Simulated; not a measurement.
# BaS, B3LYP: a self-consistent calculation at fixed positions

Program: an electronic-structure code (development build), plane waves with its own PAW datasets. The cell is a known structure type with other elements put in, at an estimated volume. It was generated, and needn't be a real material.

## Input

Lengths are in Å, energies in eV and positions fractional. Keys for the starting density, mixing and convergence are left out.

```yaml
crystal:
  lattice:
    - [0.0, 3.259152, 3.259152]
    - [3.259152, 0.0, 3.259152]
    - [3.259152, 3.259152, 0.0]
  atoms:
    - { symbol: Ba, position: [0.0, 0.0, 0.0] }
    - { symbol: S, position: [0.5, 0.5, 0.5] }
kpoints:
  mp_grid: { grid: [3, 3, 3], shift: [0, 0, 0] }
magnetization:
  spin_polarized: false
scf:
  occupations: { method: fermi_dirac }
hamiltonian:
  pseudopotentials: { kind: paw }
  xc: b3lyp
basis:
  ecutwfc: 420
```

## Result

The hybrid ran on the mesh above. Its free energy and density were then corrected to a 5×5×5 mesh, by adding the change that a BLYP run showed between the two meshes.

- Free energy: -6877.0099 eV per cell, -3438.5049 eV per atom (its zero depends on the PAW datasets)
- Valence electrons: 16
- k-points at the start of the run: 4
- Spin: not polarised

Electrons near each atom are the smooth valence density's integral over a sphere (radii in Å: Ba 1.40, S 1.32). The spheres may overlap, only waves up to 11 Å⁻¹ are summed, and the values aren't ionic charges.

| Atom | Electrons |
|---|---|
| Ba 1 | 7.32 |
| S 2 | 5.33 |

Long-wave Fourier components of the smooth valence density, as its integral over the cell times exp(-iG·r), in electrons:

| h k l | d, Å | Re | Im |
|---|---|---|---|
| 0 1 0 | 3.763 | 1.05 | 0.00 |
| 1 0 0 | 3.763 | 1.05 | 0.00 |
| 0 0 1 | 3.763 | 1.05 | 0.00 |
| 1 1 1 | 3.763 | 1.05 | 0.00 |
| 0 1 1 | 3.259 | 7.12 | 0.00 |
| 1 0 1 | 3.259 | 7.12 | 0.00 |
| 1 1 0 | 3.259 | 7.12 | 0.00 |
| 0 1 -1 | 2.305 | 3.13 | 0.00 |
| 1 0 -1 | 2.305 | 3.13 | 0.00 |
| 1 -1 0 | 2.305 | 3.13 | 0.00 |
| 1 1 2 | 2.305 | 3.13 | 0.00 |
| 1 2 1 | 2.305 | 3.13 | 0.00 |
| 2 1 1 | 2.305 | 3.13 | 0.00 |
| 0 2 1 | 1.965 | 0.25 | 0.00 |

This state isn't known to be the ground state.
